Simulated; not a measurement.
# Ag2Se2Ir2, a composed functional: a self-consistent calculation at fixed positions

Program: an electronic-structure code (development build), plane waves with its own PAW datasets. The cell is a known structure type with other elements put in, at an estimated volume. It was generated, and needn't be a real material.

## Input

Lengths are in Å, energies in eV and positions fractional. Keys for the starting density, mixing and convergence are left out.

```yaml
crystal:
  lattice:
    - [4.05656142, 0.0, 0.0]
    - [0.0, 4.05656142, 0.0]
    - [0.0, 0.0, 6.81179233]
  atoms:
    - { symbol: Ag, position: [0.0, 0.0, 0.0], spin: 0.0 }
    - { symbol: Ag, position: [0.5, 0.5, 0.0], spin: 0.0 }
    - { symbol: Se, position: [0.0, 0.5, 0.2158], spin: 0.0 }
    - { symbol: Se, position: [0.5, 0.0, 0.7842], spin: 0.0 }
    - { symbol: Ir, position: [0.0, 0.5, 0.6579], spin: 1.0 }
    - { symbol: Ir, position: [0.5, 0.0, 0.3421], spin: 1.0 }
kpoints:
  mp_grid: { grid: [5, 5, 3], shift: [0, 0, 0] }
magnetization:
  spin_polarized: true
scf:
  occupations: { method: fermi_dirac }
hamiltonian:
  pseudopotentials: { kind: paw }
  xc:
    exchange: pbe
    correlation: pbe
    exx: { coeff: 0.313, omega: 0.32 }
basis:
  ecutwfc: 420
```

## Result

- Free energy: -49998.1769 eV per cell, -8333.0295 eV per atom (its zero depends on the PAW datasets)
- Energy extrapolated to zero smearing: -49998.1511 eV per cell
- Valence electrons: 104
- k-points at the start of the run: 12
- Spin: collinear
- Total spin moment of the cell: about 3.7 μB

Electrons near each atom are the smooth valence density's integral over a sphere (radii in Å: Ag 1.40, Se 1.40, Ir 1.40). The spheres may overlap, only waves up to 11 Å⁻¹ are summed, and the values aren't ionic charges. The spin moments are the program's own, from other spheres that don't overlap.

| Atom | Electrons | Spin moment, μB |
|---|---|---|
| Ag 1 | 18.44 | 0.05 |
| Ag 2 | 18.44 | 0.05 |
| Se 3 | 15.19 | 0.14 |
| Se 4 | 15.19 | 0.14 |
| Ir 5 | 15.46 | 1.55 |
| Ir 6 | 15.46 | 1.55 |

Long-wave Fourier components of the smooth valence density, as its integral over the cell times exp(-iG·r), in electrons:

| h k l | d, Å | Re | Im |
|---|---|---|---|
| 0 0 1 | 6.812 | 24.3 | 0.00 |
| 0 1 1 | 3.485 | 0.00 | 4.14 |
| 0 1 -1 | 3.485 | 0.00 | -4.14 |
| 1 0 1 | 3.485 | 0.00 | -4.14 |
| 1 0 -1 | 3.485 | 0.00 | 4.14 |
| 0 0 2 | 3.406 | -2.76 | 0.00 |
| 1 1 0 | 2.868 | -15.6 | 0.00 |
| 1 -1 0 | 2.868 | -15.6 | 0.00 |
| 1 1 1 | 2.644 | 28.0 | -0.04 |
| 1 1 -1 | 2.644 | 28.0 | 0.04 |
| 1 -1 1 | 2.644 | 28.0 | 0.04 |
| 1 -1 -1 | 2.644 | 28.0 | -0.04 |
| 0 1 2 | 2.608 | 0.00 | 23.8 |
| 0 1 -2 | 2.608 | 0.00 | -23.8 |

This state isn't known to be the ground state.
